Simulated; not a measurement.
# TiN2C2S2, PBE: a self-consistent calculation at fixed positions

Program: an electronic-structure code (development build), plane waves with its own PAW datasets. The cell is a known structure type with other elements put in, at an estimated volume. It was generated, and needn't be a real material.

## Input

Lengths are in Å, energies in eV and positions fractional. Keys for the starting density, mixing and convergence are left out.

```yaml
crystal:
  lattice:
    - [0.0, 3.64996512, 0.0]
    - [5.29862591, -1.82498256, 0.0]
    - [1.86995532, 0.0, -5.92749138]
  atoms:
    - { symbol: Ti, position: [0.0, 0.0, 0.0] }
    - { symbol: "N", position: [0.8675, 0.735, 0.8301] }
    - { symbol: "N", position: [0.1325, 0.265, 0.1699] }
    - { symbol: C, position: [0.7633, 0.5266, 0.7914] }
    - { symbol: C, position: [0.2367, 0.4734, 0.2086] }
    - { symbol: S, position: [0.6222, 0.2444, 0.7457] }
    - { symbol: S, position: [0.3778, 0.7556, 0.2543] }
kpoints:
  mp_grid: { grid: [5, 4, 3], shift: [0.0, 0.5, 0.5] }
magnetization:
  spin_polarized: false
scf:
  occupations: { method: gaussian, width: 0.1257 }
  lower_state_search: "off"
hamiltonian:
  pseudopotentials: { kind: paw }
  xc: pbe
basis:
  ecutwfc: 420
```

## Result

- Free energy: -5574.0876 eV per cell, -796.2982 eV per atom (its zero depends on the PAW datasets)
- Energy extrapolated to zero smearing: -5574.0715 eV per cell
- Valence electrons: 42
- k-points at the start of the run: 30
- Spin: not polarised

Electrons near each atom are the smooth valence density's integral over a sphere (radii in Å: Ti 1.40, N 1.02, C 1.06, S 1.32). The spheres may overlap, only waves up to 11 Å⁻¹ are summed, and the values aren't ionic charges.

| Atom | Electrons |
|---|---|
| Ti 1 | 11.28 |
| N 2 | 5.33 |
| N 3 | 5.33 |
| C 4 | 4.82 |
| C 5 | 4.82 |
| S 6 | 5.83 |
| S 7 | 5.83 |

Long-wave Fourier components of the smooth valence density, as its integral over the cell times exp(-iG·r), in electrons:

| h k l | d, Å | Re | Im |
|---|---|---|---|
| 0 0 1 | 5.928 | 16.1 | 0.00 |
| 0 1 0 | 5.053 | 2.95 | 0.00 |
| 0 1 1 | 4.587 | 7.35 | 0.00 |
| 1 0 0 | 3.433 | 8.95 | 0.00 |
| 1 -1 0 | 3.433 | 8.95 | 0.00 |
| 0 1 -1 | 3.377 | 7.39 | 0.00 |
| 1 0 1 | 3.112 | -2.83 | 0.00 |
| 1 -1 -1 | 3.112 | -2.82 | 0.00 |
| 0 1 2 | 2.977 | 4.91 | 0.00 |
| 0 0 2 | 2.964 | -5.12 | 0.00 |
| 1 0 -1 | 2.847 | 20.7 | 0.00 |
| 1 -1 1 | 2.847 | 20.7 | 0.00 |
| 0 2 1 | 2.627 | 7.20 | 0.00 |
| 0 2 0 | 2.527 | 0.19 | 0.00 |

This state isn't known to be the ground state.
